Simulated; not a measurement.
# F12Cd2Pt2, r2SCAN: a self-consistent calculation at fixed positions

Program: an electronic-structure code (development build), plane waves with its own PAW datasets. The cell is a slab in vacuum. It was generated, and needn't be a real material.

## Input

Lengths are in Å, energies in eV and positions fractional. Keys for the starting density, mixing and convergence are left out.

```yaml
crystal:
  lattice:
    - [5.637071, 0.0, 0.0]
    - [0.978657, 7.453373, 0.0]
    - [0.0, 0.0, 14.447413]
  atoms:
    - { symbol: F, position: [0.782483, 0.006372, 0.030622] }
    - { symbol: F, position: [0.25784, 0.503823, 0.208237] }
    - { symbol: F, position: [0.086582, 0.701767, 0.026173] }
    - { symbol: F, position: [0.574212, 0.196544, 0.199395] }
    - { symbol: F, position: [0.431299, 0.36247, 0.038137] }
    - { symbol: F, position: [0.899339, 0.858677, 0.21429] }
    - { symbol: F, position: [0.865671, 0.336538, 0.092154] }
    - { symbol: F, position: [0.344285, 0.844265, 0.265753] }
    - { symbol: F, position: [0.555482, 0.653878, 0.098543] }
    - { symbol: F, position: [0.033999, 0.153593, 0.270789] }
    - { symbol: F, position: [0.204842, 0.986862, 0.084559] }
    - { symbol: F, position: [0.709458, 0.479339, 0.256682] }
    - { symbol: Cd, position: [0.559384, 0.926545, 0.148563] }
    - { symbol: Cd, position: [0.055342, 0.418173, 0.321833] }
    - { symbol: Pt, position: [0.562666, 0.426372, 0.149688] }
    - { symbol: Pt, position: [0.054609, 0.926502, 0.32283] }
kpoints:
  mp_grid: { grid: [3, 3, 1], shift: [0.0, 0.5, 0.0] }
magnetization:
  spin_polarized: false
scf:
  occupations: { method: gaussian, width: 0.0128 }
  lower_state_search: "off"
hamiltonian:
  pseudopotentials: { kind: paw }
  xc: r2scan
basis:
  ecutwfc: 500
```

## Result

- Free energy: -51305.7317 eV per cell, -3206.6082 eV per atom (its zero depends on the PAW datasets)
- Energy extrapolated to zero smearing: -51305.7293 eV per cell
- Valence electrons: 160
- k-points at the start of the run: 5
- Spin: not polarised

Electrons near each atom are the smooth valence density's integral over a sphere (radii in Å: F 0.96, Cd 1.40, Pt 1.40). The spheres may overlap, only waves up to 11 Å⁻¹ are summed, and the values aren't ionic charges.

| Atom | Electrons |
|---|---|
| F 1 | 6.49 |
| F 2 | 6.75 |
| F 3 | 6.37 |
| F 4 | 6.81 |
| F 5 | 6.68 |
| F 6 | 6.73 |
| F 7 | 6.63 |
| F 8 | 6.76 |
| F 9 | 6.77 |
| F 10 | 6.79 |
| F 11 | 6.51 |
| F 12 | 6.85 |
| Cd 13 | 18.65 |
| Cd 14 | 18.56 |
| Pt 15 | 18.12 |
| Pt 16 | 17.31 |

Long-wave Fourier components of the smooth valence density, as its integral over the cell times exp(-iG·r), in electrons:

| h k l | d, Å | Re | Im |
|---|---|---|---|
| 0 0 1 | 14.447 | 47.8 | -119 |
| 0 1 0 | 7.453 | 1.00 | -1.14 |
| 0 0 2 | 7.224 | -41.6 | -38.6 |
| 0 1 1 | 6.624 | -0.85 | 1.96 |
| 0 1 -1 | 6.624 | 3.70 | 1.95 |
| 1 0 0 | 5.589 | 1.96 | 1.91 |
| 1 0 1 | 5.213 | -29.8 | 9.81 |
| 1 0 -1 | 5.213 | -30.5 | 16.1 |
| 0 1 2 | 5.187 | 2.61 | 1.95 |
| 0 1 -2 | 5.187 | -0.04 | 4.00 |
| 0 0 3 | 4.816 | 5.51 | -1.37 |
| 1 1 0 | 4.780 | 14.9 | 0.10 |
| 1 1 1 | 4.538 | 1.71 | 0.75 |
| 1 1 -1 | 4.538 | 15.4 | 18.3 |

This state isn't known to be the ground state.
